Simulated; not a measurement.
# Pd4Lu2Au2, PBE: a self-consistent calculation at fixed positions

Program: an electronic-structure code (development build), plane waves with its own PAW datasets. The cell is a known structure type with other elements put in, then strained and with its atoms displaced. It was generated, and needn't be a real material.

## Input

Lengths are in Å, energies in eV and positions fractional. Keys for the starting density, mixing and convergence are left out.

```yaml
crystal:
  lattice:
    - [3.98595, 0.001494, -0.012172]
    - [0.001494, 4.020495, -0.002051]
    - [-0.026076, -0.004394, 8.51652]
  atoms:
    - { symbol: Pd, position: [0.25273, 0.258414, 0.817844] }
    - { symbol: Pd, position: [0.756262, 0.741155, 0.18952] }
    - { symbol: Lu, position: [0.751103, 0.758903, 0.760156] }
    - { symbol: Lu, position: [0.248685, 0.249843, 0.248138] }
    - { symbol: Pd, position: [0.744062, 0.252355, 0.504921] }
    - { symbol: Pd, position: [0.241356, 0.741561, 0.501071] }
    - { symbol: Au, position: [0.740761, 0.255224, 0.001232] }
    - { symbol: Au, position: [0.243399, 0.739617, 0.007953] }
kpoints:
  mp_grid: { grid: [5, 5, 2], shift: [0.5, 0.5, 0.5] }
magnetization:
  spin_polarized: false
scf:
  occupations: { method: fermi_dirac }
  lower_state_search: "off"
hamiltonian:
  pseudopotentials: { kind: paw }
  xc: pbe
basis:
  ecutwfc: 420
```

## Result

- Free energy: -83657.9405 eV per cell, -10457.2426 eV per atom (its zero depends on the PAW datasets)
- Energy extrapolated to zero smearing: -83657.8729 eV per cell
- Valence electrons: 160
- k-points at the start of the run: 25
- Spin: not polarised

Electrons near each atom are the smooth valence density's integral over a sphere (radii in Å: Pd 1.40, Lu 1.40, Au 1.40). The spheres may overlap, only waves up to 11 Å⁻¹ are summed, and the values aren't ionic charges.

| Atom | Electrons |
|---|---|
| Pd 1 | 17.65 |
| Pd 2 | 17.67 |
| Lu 3 | 23.03 |
| Lu 4 | 23.04 |
| Pd 5 | 17.23 |
| Pd 6 | 17.23 |
| Au 7 | 18.33 |
| Au 8 | 18.34 |

Long-wave Fourier components of the smooth valence density, as its integral over the cell times exp(-iG·r), in electrons:

| h k l | d, Å | Re | Im |
|---|---|---|---|
| 0 0 1 | 8.516 | 16.6 | -0.74 |
| 0 0 2 | 4.258 | -1.97 | 0.24 |
| 0 1 0 | 4.021 | -2.75 | -0.08 |
| 1 0 0 | 3.986 | 0.61 | -0.01 |
| 0 1 -1 | 3.637 | 11.6 | -0.73 |
| 0 1 1 | 3.634 | -13.5 | 1.52 |
| 1 0 -1 | 3.619 | 14.0 | 1.18 |
| 1 0 1 | 3.602 | -14.7 | -0.34 |
| 0 1 -2 | 2.925 | -16.2 | -0.87 |
| 0 1 2 | 2.922 | 12.3 | -0.46 |
| 1 0 -2 | 2.919 | -13.9 | -0.12 |
| 1 0 2 | 2.901 | 12.9 | -1.05 |
| 0 0 3 | 2.839 | -24.7 | 1.08 |
| 1 1 0 | 2.832 | -11.2 | 4.40 |

This state isn't known to be the ground state.
